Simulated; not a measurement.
# C4Se4Ge4P, a composed functional: a self-consistent calculation at fixed positions

Program: an electronic-structure code (development build), plane waves with its own PAW datasets. The cell is a crystal's, with a point defect. It was generated, and needn't be a real material.

## Input

Lengths are in Å, energies in eV and positions fractional. Keys for the starting density, mixing and convergence are left out.

```yaml
crystal:
  lattice:
    - [6.216883, 3.592099, -0.152212]
    - [-2.01955, 3.500742, 0.087581]
    - [-0.200293, 0.053303, 7.084878]
  atoms:
    - { symbol: C, position: [0.159508, 0.478814, 0.748845] }
    - { symbol: C, position: [0.649277, 0.012765, 0.716812] }
    - { symbol: C, position: [0.334083, 0.021266, 0.208668] }
    - { symbol: C, position: [0.816358, 0.486516, 0.220579] }
    - { symbol: Se, position: [0.998324, 0.968266, 0.010749] }
    - { symbol: Se, position: [0.507517, 0.479166, 0.967918] }
    - { symbol: Se, position: [0.982146, 0.978812, 0.51197] }
    - { symbol: Se, position: [0.505215, 0.488348, 0.501475] }
    - { symbol: Ge, position: [0.162313, 0.546292, 0.300852] }
    - { symbol: Ge, position: [0.640754, 0.996966, 0.248741] }
    - { symbol: Ge, position: [0.315547, 0.045934, 0.75004] }
    - { symbol: Ge, position: [0.851372, 0.474695, 0.749664] }
    - { symbol: P, position: [0.744715, 0.720556, 0.038602] }
kpoints:
  mp_grid: { grid: [3, 5, 3], shift: [0.5, 0.5, 0.0] }
magnetization:
  spin_polarized: false
scf:
  occupations: { method: fermi_dirac, width: 0.1061 }
  lower_state_search: "off"
hamiltonian:
  pseudopotentials: { kind: paw }
  xc: { exchange: pbe, correlation: none }
total_charge: -1
basis:
  ecutwfc: 420
```

## Result

- Free energy: -40389.4161 eV per cell, -3106.8782 eV per atom (its zero depends on the PAW datasets)
- Energy extrapolated to zero smearing: -40389.2966 eV per cell
- Valence electrons: 142
- k-points at the start of the run: 23
- Spin: not polarised

Electrons near each atom are the smooth valence density's integral over a sphere (radii in Å: C 1.06, Se 1.40, Ge 1.40, P 1.39). The spheres may overlap, only waves up to 11 Å⁻¹ are summed, and the values aren't ionic charges.

| Atom | Electrons |
|---|---|
| C 1 | 3.42 |
| C 2 | 3.28 |
| C 3 | 3.33 |
| C 4 | 3.86 |
| Se 5 | 15.28 |
| Se 6 | 15.37 |
| Se 7 | 14.97 |
| Se 8 | 14.91 |
| Ge 9 | 12.62 |
| Ge 10 | 13.22 |
| Ge 11 | 12.85 |
| Ge 12 | 12.90 |
| P 13 | 6.63 |

Long-wave Fourier components of the smooth valence density, as its integral over the cell times exp(-iG·r), in electrons:

| h k l | d, Å | Re | Im |
|---|---|---|---|
| 1 0 0 | 7.175 | 0.35 | 4.73 |
| 0 0 1 | 7.075 | 0.53 | 2.91 |
| 1 0 -1 | 5.147 | -3.57 | 3.33 |
| 1 0 1 | 4.936 | 0.38 | 5.95 |
| 0 1 0 | 4.039 | -0.64 | 1.62 |
| 2 0 0 | 3.588 | 23.1 | -1.66 |
| 0 1 1 | 3.573 | 11.2 | -2.12 |
| 0 0 2 | 3.538 | -1.16 | 2.59 |
| 1 1 0 | 3.523 | 18.1 | 6.72 |
| 1 -1 0 | 3.517 | 21.3 | -9.10 |
| 0 1 -1 | 3.445 | -5.72 | 4.78 |
| 2 0 -1 | 3.255 | 25.6 | 0.78 |
| 1 0 -2 | 3.227 | -5.86 | 7.65 |
| 1 -1 -1 | 3.224 | -19.2 | -12.7 |

This state isn't known to be the ground state.
